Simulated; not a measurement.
# Ni2LaAl3, PBE with spin-orbit coupling: a self-consistent calculation at fixed positions

Program: an electronic-structure code (development build), plane waves with its own PAW datasets. The cell is a known structure type with other elements put in, at an estimated volume. It was generated, and needn't be a real material.

## Input

Lengths are in Å, energies in eV and positions fractional. Keys for the starting density, mixing and convergence are left out.

```yaml
crystal:
  lattice:
    - [5.385105, 0.0, 0.0]
    - [-2.692552, 4.663641, 0.0]
    - [0.0, 0.0, 4.132254]
  atoms:
    - { symbol: Ni, position: [0.3333, 0.6667, 0.0] }
    - { symbol: Ni, position: [0.6666, 0.3333, 0.0] }
    - { symbol: La, position: [0.0, 0.0, 0.0] }
    - { symbol: Al, position: [0.5, 0.0, 0.5] }
    - { symbol: Al, position: [0.5, 0.5, 0.5] }
    - { symbol: Al, position: [0.0, 0.5, 0.5] }
kpoints:
  mp_grid: { grid: [4, 4, 4], shift: [0.0, 0.0, 0.0] }
magnetization:
  noncollinear: true
  spin_orbit: true
scf:
  occupations: { method: fermi_dirac }
hamiltonian:
  pseudopotentials: { kind: paw_fr }
  xc: pbe
basis:
  ecutwfc: 420
```

## Result

- Free energy: -19551.5094 eV per cell, -3258.5849 eV per atom (its zero depends on the PAW datasets)
- Energy extrapolated to zero smearing: -19551.4244 eV per cell
- Valence electrons: 56
- k-points at the start of the run: 21
- Spin: spinor wavefunctions, with every site's spin moment under 0.01 μB

Electrons near each atom are the smooth valence density's integral over a sphere (radii in Å: Ni 1.38, La 1.40, Al 1.40). The spheres may overlap, only waves up to 11 Å⁻¹ are summed, and the values aren't ionic charges.

| Atom | Electrons |
|---|---|
| Ni 1 | 17.65 |
| Ni 2 | 17.65 |
| La 3 | 8.23 |
| Al 4 | 2.32 |
| Al 5 | 2.32 |
| Al 6 | 2.32 |

Long-wave Fourier components of the smooth valence density, as its integral over the cell times exp(-iG·r), in electrons:

| h k l | d, Å | Re | Im |
|---|---|---|---|
| 0 1 0 | 4.664 | -10.5 | 0.00 |
| 1 -1 0 | 4.664 | -10.5 | -0.01 |
| 1 0 0 | 4.664 | -10.5 | -0.01 |
| 0 0 1 | 4.132 | 33.2 | 0.00 |
| 0 1 1 | 3.093 | -9.02 | 0.00 |
| 0 1 -1 | 3.093 | -9.02 | 0.00 |
| 1 0 1 | 3.093 | -9.03 | 0.00 |
| 1 0 -1 | 3.093 | -9.03 | 0.00 |
| 1 -1 1 | 3.093 | -9.03 | 0.00 |
| 1 -1 -1 | 3.093 | -9.03 | 0.00 |
| 1 -2 0 | 2.693 | 28.7 | 0.01 |
| 1 1 0 | 2.693 | 28.7 | 0.01 |
| 2 -1 0 | 2.693 | 28.7 | 0.02 |
| 0 2 0 | 2.332 | -9.38 | 0.00 |

This state isn't known to be the ground state.
